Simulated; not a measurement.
# Sr2H2Ge2Ga2, BLYP: a self-consistent calculation at fixed positions

Program: an electronic-structure code (development build), plane waves with its own PAW datasets. The cell is strained, with displaced atoms. It was generated, and needn't be a real material.

## Input

Lengths are in Å, energies in eV and positions fractional. Keys for the starting density, mixing and convergence are left out.

```yaml
crystal:
  lattice:
    - [6.286551, 3.632492, -0.046821]
    - [-2.062816, 3.575852, 0.028961]
    - [-0.044595, 0.013611, 4.96457]
  atoms:
    - { symbol: Sr, position: [0.013161, 0.027725, 0.991663] }
    - { symbol: Sr, position: [0.513519, 0.515882, 0.015546] }
    - { symbol: H, position: [0.338554, 0.975754, 0.913967] }
    - { symbol: H, position: [0.837367, 0.501187, 0.914277] }
    - { symbol: Ge, position: [0.173182, 0.498396, 0.455756] }
    - { symbol: Ge, position: [0.666426, 0.993858, 0.432277] }
    - { symbol: Ga, position: [0.333717, 0.024002, 0.566096] }
    - { symbol: Ga, position: [0.821488, 0.514751, 0.568362] }
kpoints:
  mp_grid: { grid: [3, 4, 4], shift: [0.5, 0.0, 0.5] }
magnetization:
  spin_polarized: false
scf:
  occupations: { method: fermi_dirac }
  lower_state_search: "off"
hamiltonian:
  pseudopotentials: { kind: paw }
  xc: blyp
total_charge: 1
basis:
  ecutwfc: 420
```

## Result

- Free energy: -23353.3103 eV per cell, -2919.1638 eV per atom (its zero depends on the PAW datasets)
- Energy extrapolated to zero smearing: -23353.2476 eV per cell
- Valence electrons: 75
- k-points at the start of the run: 24
- Spin: not polarised

Electrons near each atom are the smooth valence density's integral over a sphere (radii in Å: Sr 1.40, H 0.66, Ge 1.40, Ga 1.40). The spheres may overlap, only waves up to 11 Å⁻¹ are summed, and the values aren't ionic charges.

| Atom | Electrons |
|---|---|
| Sr 1 | 8.03 |
| Sr 2 | 8.06 |
| H 3 | 0.69 |
| H 4 | 0.70 |
| Ge 5 | 13.05 |
| Ge 6 | 13.09 |
| Ga 7 | 12.28 |
| Ga 8 | 12.25 |

Long-wave Fourier components of the smooth valence density, as its integral over the cell times exp(-iG·r), in electrons:

| h k l | d, Å | Re | Im |
|---|---|---|---|
| 1 0 0 | 7.260 | -1.31 | 0.20 |
| 0 0 1 | 4.964 | -27.0 | 1.43 |
| 0 1 0 | 4.128 | -0.14 | -0.61 |
| 1 0 -1 | 4.122 | -0.30 | -1.18 |
| 1 0 1 | 4.073 | 1.89 | 2.05 |
| 2 0 0 | 3.630 | -12.3 | -2.13 |
| 1 1 0 | 3.590 | -12.1 | -1.67 |
| 1 -1 0 | 3.587 | -6.87 | -0.27 |
| 0 1 1 | 3.196 | 0.87 | -0.81 |
| 0 1 -1 | 3.152 | 0.10 | 0.80 |
| 2 0 -1 | 2.948 | 39.6 | 2.43 |
| 1 -1 -1 | 2.933 | 9.00 | -0.99 |
| 1 1 1 | 2.917 | 38.8 | -6.49 |
| 2 0 1 | 2.912 | 14.5 | 0.05 |

This state isn't known to be the ground state.
